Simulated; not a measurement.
# ZnP2K4, PBE: a self-consistent calculation at fixed positions

Program: an electronic-structure code (development build), plane waves with its own PAW datasets. The cell is strained, with displaced atoms. It was generated, and needn't be a real material.

## Input

Lengths are in Å, energies in eV and positions fractional. Keys for the starting density, mixing and convergence are left out.

```yaml
crystal:
  lattice:
    - [5.571465, -0.03739, -0.06378]
    - [-2.818113, 4.924064, 0.01938]
    - [-0.076384, -3.292433, 8.491737]
  atoms:
    - { symbol: Zn, position: [0.004356, 0.014137, 0.001195] }
    - { symbol: P, position: [0.081816, 0.153239, 0.251589] }
    - { symbol: P, position: [0.92182, 0.821462, 0.734844] }
    - { symbol: K, position: [0.398394, 0.772389, 0.166289] }
    - { symbol: K, position: [0.611262, 0.211645, 0.828223] }
    - { symbol: K, position: [0.199207, 0.418553, 0.626021] }
    - { symbol: K, position: [0.792213, 0.577397, 0.373876] }
kpoints:
  mp_grid: { grid: [4, 4, 2], shift: [0.5, 0.5, 0.0] }
magnetization:
  spin_polarized: false
scf:
  occupations: { method: fermi_dirac }
  lower_state_search: "off"
hamiltonian:
  pseudopotentials: { kind: paw }
  xc: pbe
basis:
  ecutwfc: 420
```

## Result

- Free energy: -10984.3207 eV per cell, -1569.1887 eV per atom (its zero depends on the PAW datasets)
- Energy extrapolated to zero smearing: -10984.3204 eV per cell
- Valence electrons: 58
- k-points at the start of the run: 16
- Spin: not polarised

Electrons near each atom are the smooth valence density's integral over a sphere (radii in Å: Zn 1.40, P 1.39, K 1.40). The spheres may overlap, only waves up to 11 Å⁻¹ are summed, and the values aren't ionic charges.

| Atom | Electrons |
|---|---|
| Zn 1 | 11.51 |
| P 2 | 4.52 |
| P 3 | 4.41 |
| K 4 | 7.84 |
| K 5 | 7.85 |
| K 6 | 7.85 |
| K 7 | 7.86 |

Long-wave Fourier components of the smooth valence density, as its integral over the cell times exp(-iG·r), in electrons:

| h k l | d, Å | Re | Im |
|---|---|---|---|
| 0 0 1 | 8.482 | 7.36 | 0.04 |
| 0 1 -1 | 4.821 | 9.71 | -0.91 |
| 1 -1 0 | 4.800 | 9.01 | 0.93 |
| 1 0 0 | 4.713 | 9.81 | 0.08 |
| 0 1 0 | 4.568 | 4.32 | -0.63 |
| 1 0 -1 | 4.538 | 3.40 | -0.77 |
| 1 -1 1 | 4.523 | 4.72 | 0.05 |
| 0 0 2 | 4.241 | -3.83 | -0.97 |
| 1 -1 -1 | 3.901 | 1.51 | 2.30 |
| 0 1 -2 | 3.894 | 0.53 | -0.76 |
| 1 0 1 | 3.799 | 1.04 | -0.12 |
| 1 0 -2 | 3.538 | 26.3 | -0.07 |
| 0 1 1 | 3.522 | 26.5 | -0.53 |
| 1 -1 2 | 3.489 | 26.6 | 0.09 |

This state isn't known to be the ground state.
